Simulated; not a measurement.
# Ho2Pt6, PBE: a self-consistent calculation at fixed positions

Program: an electronic-structure code (development build), plane waves with its own PAW datasets. The cell matches entry 2311009 of the Crystallography Open Database, at 0.984 times its volume per atom.

## Input

Lengths are in Å, energies in eV and positions fractional. Keys for the starting density, mixing and convergence are left out.

```yaml
crystal:
  lattice:
    - [4.0425515, 4.0425515, 0.0]
    - [4.0425515, -4.0425515, 0.0]
    - [0.0, 0.0, 4.0425515]
  atoms:
    - { symbol: Ho, position: [0.0, 0.0, 0.0], spin: 4.0 }
    - { symbol: Ho, position: [0.5, 0.5, 0.0], spin: 4.0 }
    - { symbol: Pt, position: [0.25, 0.75, 0.5] }
    - { symbol: Pt, position: [0.75, 0.25, 0.5] }
    - { symbol: Pt, position: [0.25, 0.25, 0.5] }
    - { symbol: Pt, position: [0.75, 0.75, 0.5] }
    - { symbol: Pt, position: [0.0, 0.5, 0.0] }
    - { symbol: Pt, position: [0.5, 0.0, 0.0] }
kpoints:
  mp_grid: { grid: [3, 3, 5], shift: [0.5, 0.5, 0.5] }
magnetization:
  spin_polarized: true
scf:
  occupations: { method: cold, width: 0.1486 }
hamiltonian:
  pseudopotentials: { kind: paw }
  xc: pbe
basis:
  ecutwfc: 420
```

## Result

- Free energy: -97783.4404 eV per cell, -12222.9301 eV per atom (its zero depends on the PAW datasets)
- Energy extrapolated to zero smearing: -97783.4440 eV per cell
- Valence electrons: 150
- k-points at the start of the run: 23 (the crystal's symmetry wasn't imposed)
- Spin: collinear
- Total spin moment of the cell: about 8.6 μB

Electrons near each atom are the smooth valence density's integral over a sphere (radii in Å: Ho 1.40, Pt 1.40). The spheres may overlap, only waves up to 11 Å⁻¹ are summed, and the values aren't ionic charges. The spin moments are the program's own, from other spheres that don't overlap.

| Atom | Electrons | Spin moment, μB |
|---|---|---|
| Ho 1 | 19.19 | 3.88 |
| Ho 2 | 19.19 | 3.88 |
| Pt 3 | 17.06 | 0.14 |
| Pt 4 | 17.06 | 0.14 |
| Pt 5 | 17.06 | 0.14 |
| Pt 6 | 17.06 | 0.14 |
| Pt 7 | 17.06 | 0.11 |
| Pt 8 | 17.06 | 0.12 |

Long-wave Fourier components of the smooth valence density, as its integral over the cell times exp(-iG·r), in electrons:

| h k l | d, Å | Re | Im |
|---|---|---|---|
| 0 0 1 | 4.043 | 5.06 | 0.00 |
| 1 1 0 | 4.043 | 5.11 | 0.00 |
| 1 -1 0 | 4.043 | 5.11 | 0.00 |
| 0 2 0 | 2.858 | 5.29 | 0.00 |
| 1 1 1 | 2.858 | 5.28 | 0.00 |
| 1 1 -1 | 2.858 | 5.28 | 0.00 |
| 1 -1 1 | 2.858 | 5.28 | 0.00 |
| 1 -1 -1 | 2.858 | 5.28 | 0.00 |
| 2 0 0 | 2.858 | 5.29 | 0.00 |
| 0 2 1 | 2.334 | 70.4 | 0.00 |
| 0 2 -1 | 2.334 | 70.4 | 0.00 |
| 2 0 1 | 2.334 | 70.4 | 0.00 |
| 2 0 -1 | 2.334 | 70.4 | 0.00 |
| 0 0 2 | 2.021 | 57.6 | 0.00 |

This state isn't known to be the ground state. An open f shell has many self-consistent states, and a run often ends in a higher one.
